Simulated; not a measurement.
# Sb4Se4I4, a composed functional: a self-consistent calculation at fixed positions

Program: an electronic-structure code (development build), plane waves with its own PAW datasets. The cell is a slab in vacuum. It was generated, and needn't be a real material.

## Input

Lengths are in Å, energies in eV and positions fractional. Keys for the starting density, mixing and convergence are left out.

```yaml
crystal:
  lattice:
    - [10.32773, 0.0, 0.0]
    - [0.035563, 8.688543, 0.0]
    - [0.0, 0.0, 13.623191]
  atoms:
    - { symbol: Sb, position: [0.112956, 0.119644, 0.071965] }
    - { symbol: Sb, position: [0.628804, 0.399891, 0.23042] }
    - { symbol: Sb, position: [0.376413, 0.62007, 0.064592] }
    - { symbol: Sb, position: [0.899501, 0.87289, 0.230592] }
    - { symbol: Se, position: [0.044555, 0.838074, 0.067908] }
    - { symbol: Se, position: [0.54304, 0.675917, 0.227575] }
    - { symbol: Se, position: [0.440442, 0.321067, 0.08817] }
    - { symbol: Se, position: [0.952608, 0.157743, 0.230939] }
    - { symbol: I, position: [0.817044, 0.515587, 0.073984] }
    - { symbol: I, position: [0.313268, 0.985012, 0.227762] }
    - { symbol: I, position: [0.681964, 0.038268, 0.090896] }
    - { symbol: I, position: [0.171741, 0.512627, 0.229974] }
kpoints:
  mp_grid: { grid: [2, 2, 1], shift: [0.0, 0.0, 0.0] }
magnetization:
  spin_polarized: false
scf:
  occupations: { method: fermi_dirac }
  lower_state_search: "off"
hamiltonian:
  pseudopotentials: { kind: paw }
  xc: { exchange: r2scan, correlation: pbe }
basis:
  ecutwfc: 500
```

## Result

- Free energy: -78014.5355 eV per cell, -6501.2113 eV per atom (its zero depends on the PAW datasets)
- Energy extrapolated to zero smearing: -78014.5290 eV per cell
- Valence electrons: 192
- k-points at the start of the run: 4
- Spin: not polarised

Electrons near each atom are the smooth valence density's integral over a sphere (radii in Å: Sb 1.40, Se 1.40, I 1.40). The spheres may overlap, only waves up to 11 Å⁻¹ are summed, and the values aren't ionic charges.

| Atom | Electrons |
|---|---|
| Sb 1 | 12.81 |
| Sb 2 | 12.79 |
| Sb 3 | 12.71 |
| Sb 4 | 12.82 |
| Se 5 | 14.99 |
| Se 6 | 14.92 |
| Se 7 | 14.86 |
| Se 8 | 14.98 |
| I 9 | 15.03 |
| I 10 | 15.02 |
| I 11 | 15.01 |
| I 12 | 15.01 |

Long-wave Fourier components of the smooth valence density, as its integral over the cell times exp(-iG·r), in electrons:

| h k l | d, Å | Re | Im |
|---|---|---|---|
| 0 0 1 | 13.623 | 94.5 | -136 |
| 1 0 0 | 10.328 | 3.86 | -1.47 |
| 0 1 0 | 8.688 | 1.08 | 2.34 |
| 1 0 1 | 8.230 | 1.46 | -1.90 |
| 1 0 -1 | 8.230 | 2.16 | 1.05 |
| 0 1 1 | 7.325 | 2.10 | -1.98 |
| 0 1 -1 | 7.325 | -1.17 | 0.95 |
| 0 0 2 | 6.812 | -34.5 | -92.1 |
| 1 1 0 | 6.662 | 34.0 | -0.15 |
| 1 -1 0 | 6.635 | 27.0 | -3.72 |
| 1 1 1 | 5.985 | 11.4 | -14.6 |
| 1 1 -1 | 5.985 | 21.8 | 32.1 |
| 1 -1 1 | 5.965 | 17.6 | -29.1 |
| 1 -1 -1 | 5.965 | 10.4 | 7.94 |

This state isn't known to be the ground state.
